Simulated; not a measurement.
# ZrRh, a composed functional: a self-consistent calculation at fixed positions

Program: an electronic-structure code (development build), plane waves with its own PAW datasets. The cell matches entry 1523579 of the Crystallography Open Database, at 0.971 times its volume per atom.

## Input

Lengths are in Å, energies in eV and positions fractional. Keys for the starting density, mixing and convergence are left out.

```yaml
crystal:
  lattice:
    - [3.26298147, 0.0, 0.0]
    - [0.0, 3.26298147, 0.0]
    - [0.0, 0.0, 3.26298147]
  atoms:
    - { symbol: Zr, position: [0.5, 0.5, 0.5], spin: 0.0 }
    - { symbol: Rh, position: [0.0, 0.0, 0.0], spin: 1.0 }
kpoints:
  mp_grid: { grid: [6, 6, 6], shift: [0, 0, 0] }
magnetization:
  spin_polarized: true
scf:
  occupations: { method: fermi_dirac }
hamiltonian:
  pseudopotentials: { kind: paw }
  xc: { preset: r2scan0, exx: 0.225 }
basis:
  ecutwfc: 500
```

## Result

- Free energy: -10609.9802 eV per cell, -5304.9901 eV per atom (its zero depends on the PAW datasets)
- Energy extrapolated to zero smearing: -10609.9733 eV per cell
- Valence electrons: 29
- k-points at the start of the run: 20
- Spin: collinear, with every site's spin moment under 0.01 μB

Electrons near each atom are the smooth valence density's integral over a sphere (radii in Å: Zr 1.40, Rh 1.40). The spheres may overlap, only waves up to 11 Å⁻¹ are summed, and the values aren't ionic charges.

| Atom | Electrons |
|---|---|
| Zr 1 | 9.99 |
| Rh 2 | 16.49 |

Long-wave Fourier components of the smooth valence density, as its integral over the cell times exp(-iG·r), in electrons:

| h k l | d, Å | Re | Im |
|---|---|---|---|
| 0 0 1 | 3.263 | 5.12 | 0.00 |
| 0 1 0 | 3.263 | 5.12 | 0.00 |
| 1 0 0 | 3.263 | 5.12 | 0.00 |
| 0 1 1 | 2.307 | 12.1 | 0.00 |
| 0 1 -1 | 2.307 | 12.1 | 0.00 |
| 1 0 1 | 2.307 | 12.1 | 0.00 |
| 1 0 -1 | 2.307 | 12.1 | 0.00 |
| 1 1 0 | 2.307 | 12.1 | 0.00 |
| 1 -1 0 | 2.307 | 12.1 | 0.00 |
| 1 1 1 | 1.884 | 3.13 | 0.00 |
| 1 1 -1 | 1.884 | 3.13 | 0.00 |
| 1 -1 1 | 1.884 | 3.13 | 0.00 |
| 1 -1 -1 | 1.884 | 3.13 | 0.00 |
| 0 0 2 | 1.631 | 6.44 | 0.00 |

This state isn't known to be the ground state.
